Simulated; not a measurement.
# Ga4Sc2, r2SCAN: a self-consistent calculation at fixed positions

Program: an electronic-structure code (development build), plane waves with its own PAW datasets. The cell is strained, with displaced atoms. It was generated, and needn't be a real material.

## Input

Lengths are in Å, energies in eV and positions fractional. Keys for the starting density, mixing and convergence are left out.

```yaml
crystal:
  lattice:
    - [-2.16931, 3.144875, 3.877335]
    - [4.143358, -0.0439, -0.065458]
    - [2.099177, 3.281121, -4.027889]
  atoms:
    - { symbol: Ga, position: [0.230535, 0.1706, 0.936156] }
    - { symbol: Ga, position: [0.567168, 0.094244, 0.3448] }
    - { symbol: Ga, position: [0.795408, 0.844417, 0.118221] }
    - { symbol: Ga, position: [0.368932, 0.887724, 0.64955] }
    - { symbol: Sc, position: [0.781733, 0.5593, 0.635897] }
    - { symbol: Sc, position: [0.217374, 0.519195, 0.330295] }
kpoints:
  mp_grid: { grid: [4, 5, 4], shift: [0.5, 0.0, 0.0] }
magnetization:
  spin_polarized: false
scf:
  occupations: { method: fermi_dirac }
  lower_state_search: "off"
hamiltonian:
  pseudopotentials: { kind: paw }
  xc: r2scan
basis:
  ecutwfc: 500
```

## Result

- Free energy: -19442.9694 eV per cell, -3240.4949 eV per atom (its zero depends on the PAW datasets)
- Energy extrapolated to zero smearing: -19442.9178 eV per cell
- Valence electrons: 74
- k-points at the start of the run: 40
- Spin: not polarised

Electrons near each atom are the smooth valence density's integral over a sphere (radii in Å: Ga 1.40, Sc 1.40). The spheres may overlap, only waves up to 11 Å⁻¹ are summed, and the values aren't ionic charges.

| Atom | Electrons |
|---|---|
| Ga 1 | 12.20 |
| Ga 2 | 12.88 |
| Ga 3 | 12.12 |
| Ga 4 | 12.68 |
| Sc 5 | 9.63 |
| Sc 6 | 9.78 |

Long-wave Fourier components of the smooth valence density, as its integral over the cell times exp(-iG·r), in electrons:

| h k l | d, Å | Re | Im |
|---|---|---|---|
| 0 0 1 | 5.083 | -4.44 | -4.55 |
| 1 0 0 | 4.854 | -9.77 | -3.97 |
| 1 0 -1 | 3.915 | 2.91 | -1.80 |
| 1 -1 -1 | 3.711 | 12.9 | 1.54 |
| 0 1 0 | 3.612 | 12.3 | 4.02 |
| 1 -1 0 | 3.516 | -2.08 | -3.75 |
| 0 1 1 | 3.445 | 5.19 | -6.14 |
| 1 0 1 | 3.210 | 18.1 | -0.75 |
| 1 -1 -2 | 2.656 | 17.5 | 1.38 |
| 2 -1 -1 | 2.619 | -19.8 | -1.92 |
| 0 1 -1 | 2.614 | 7.13 | -2.66 |
| 0 0 2 | 2.541 | -2.64 | -3.20 |
| 1 1 0 | 2.522 | -19.9 | 1.13 |
| 1 0 -2 | 2.458 | -9.58 | 0.97 |

This state isn't known to be the ground state.
